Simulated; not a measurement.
# Br4N4Hf4, r2SCAN: a self-consistent calculation at fixed positions

Program: an electronic-structure code (development build), plane waves with its own PAW datasets. The cell is a slab in vacuum. It was generated, and needn't be a real material.

## Input

Lengths are in Å, energies in eV and positions fractional. Keys for the starting density, mixing and convergence are left out.

```yaml
crystal:
  lattice:
    - [8.706506, 0.0, 0.0]
    - [0.090898, -3.468237, 0.0]
    - [0.0, 0.0, 23.3191279]
  atoms:
    - { symbol: Br, position: [0.348562, 0.262694, 0.45429105] }
    - { symbol: Br, position: [0.352795, 0.281709, 0.63549237] }
    - { symbol: Br, position: [0.655535, 0.750731, 0.36450763] }
    - { symbol: Br, position: [0.672463, 0.764304, 0.54433561] }
    - { symbol: "N", position: [0.964429, 0.25583, 0.45377955] }
    - { symbol: "N", position: [0.969643, 0.274126, 0.6334694] }
    - { symbol: "N", position: [0.041767, 0.763298, 0.36520186] }
    - { symbol: "N", position: [0.049444, 0.754798, 0.54526005] }
    - { symbol: Hf, position: [0.104455, 0.764657, 0.45579964] }
    - { symbol: Hf, position: [0.109302, 0.769801, 0.63366652] }
    - { symbol: Hf, position: [0.900999, 0.242716, 0.36528315] }
    - { symbol: Hf, position: [0.905817, 0.26497, 0.54274572] }
kpoints:
  mp_grid: { grid: [2, 5, 1], shift: [0.0, 0.0, 0.0] }
magnetization:
  spin_polarized: false
scf:
  occupations: { method: fermi_dirac, width: 0.0133 }
  lower_state_search: "off"
hamiltonian:
  pseudopotentials: { kind: paw }
  xc: r2scan
efield:
  axis: 3
  dipole_correction: true
basis:
  ecutwfc: 500
```

## Result

- Free energy: -75661.9155 eV per cell, -6305.1596 eV per atom (its zero depends on the PAW datasets)
- Energy extrapolated to zero smearing: -75661.9155 eV per cell
- Valence electrons: 152
- k-points at the start of the run: 6
- Spin: not polarised

Electrons near each atom are the smooth valence density's integral over a sphere (radii in Å: Br 1.40, N 1.02, Hf 1.40). The spheres may overlap, only waves up to 11 Å⁻¹ are summed, and the values aren't ionic charges.

| Atom | Electrons |
|---|---|
| Br 1 | 6.15 |
| Br 2 | 6.16 |
| Br 3 | 6.15 |
| Br 4 | 6.19 |
| N 5 | 5.11 |
| N 6 | 4.91 |
| N 7 | 4.92 |
| N 8 | 5.09 |
| Hf 9 | 24.22 |
| Hf 10 | 24.09 |
| Hf 11 | 24.09 |
| Hf 12 | 24.23 |

Long-wave Fourier components of the smooth valence density, as the integral over the cell of the density times exp(-iG·r), in electrons:

| h k l | d, Å | Re | Im |
|---|---|---|---|
| 0 0 1 | 23.319 | -122 | -0.45 |
| 0 0 2 | 11.660 | 53.7 | 0.49 |
| 1 0 0 | 8.704 | 83.0 | -2.66 |
| 1 0 1 | 8.154 | -49.6 | 1.45 |
| 1 0 -1 | 8.154 | -85.3 | 2.86 |
| 0 0 3 | 7.773 | 10.3 | -0.13 |
| 1 0 2 | 6.975 | 13.3 | -0.32 |
| 1 0 -2 | 6.975 | 48.3 | -1.49 |
| 0 0 4 | 5.830 | -34.9 | -0.23 |
| 1 0 3 | 5.798 | -0.36 | 0.00 |
| 1 0 -3 | 5.798 | 9.12 | -0.91 |
| 1 0 4 | 4.844 | 16.4 | -0.36 |
| 1 0 -4 | 4.844 | -54.4 | 2.96 |
| 0 0 5 | 4.664 | 17.6 | 0.18 |

This state isn't known to be the ground state.
